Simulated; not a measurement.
# H4, r2SCAN: a self-consistent calculation at fixed positions

Program: an electronic-structure code (development build), plane waves with its own PAW datasets. The cell matches entry 1541654 of the Crystallography Open Database, at 1.000 times its volume per atom.

## Input

Lengths are in Å, energies in eV and positions fractional. Keys for the starting density, mixing and convergence are left out.

```yaml
crystal:
  lattice:
    - [5.080475, 0.0, 0.0]
    - [0.0, 5.080475, 0.0]
    - [0.0, 0.0, 5.080475]
  atoms:
    - { symbol: H, position: [0.0, 0.0, 0.0] }
    - { symbol: H, position: [0.5, 0.0, 0.5] }
    - { symbol: H, position: [0.5, 0.5, 0.0] }
    - { symbol: H, position: [0.0, 0.5, 0.5] }
kpoints:
  mp_grid: { grid: [4, 4, 4], shift: [0.0, 0.0, 0.0] }
magnetization:
  spin_polarized: false
scf:
  occupations: { method: fermi_dirac }
  lower_state_search: "off"
hamiltonian:
  pseudopotentials: { kind: paw }
  xc: r2scan
basis:
  ecutwfc: 500
```

## Result

- Free energy: -50.8361 eV per cell, -12.7090 eV per atom (its zero depends on the PAW datasets)
- Energy extrapolated to zero smearing: -50.7268 eV per cell
- Valence electrons: 4
- k-points at the start of the run: 10
- Spin: not polarised

Electrons near each atom are the smooth valence density's integral over a sphere (radii in Å: H 0.66). The spheres may overlap, only waves up to 11 Å⁻¹ are summed, and the values aren't ionic charges.

| Atom | Electrons |
|---|---|
| H 1 | 0.39 |
| H 2 | 0.39 |
| H 3 | 0.39 |
| H 4 | 0.39 |

Long-wave Fourier components of the smooth valence density, as its integral over the cell times exp(-iG·r), in electrons:

| h k l | d, Å | Re | Im |
|---|---|---|---|
| 1 1 1 | 2.933 | 1.97 | 0.00 |
| 1 1 -1 | 2.933 | 1.97 | 0.00 |
| 1 -1 1 | 2.933 | 1.97 | 0.00 |
| 1 -1 -1 | 2.933 | 1.97 | 0.00 |
| 0 0 2 | 2.540 | 1.64 | 0.00 |
| 0 2 0 | 2.540 | 1.64 | 0.00 |
| 2 0 0 | 2.540 | 1.64 | 0.00 |
| 0 2 2 | 1.796 | 0.95 | 0.00 |
| 0 2 -2 | 1.796 | 0.95 | 0.00 |
| 2 0 2 | 1.796 | 0.95 | 0.00 |
| 2 0 -2 | 1.796 | 0.95 | 0.00 |
| 2 2 0 | 1.796 | 0.95 | 0.00 |
| 2 -2 0 | 1.796 | 0.95 | 0.00 |

This state isn't known to be the ground state.
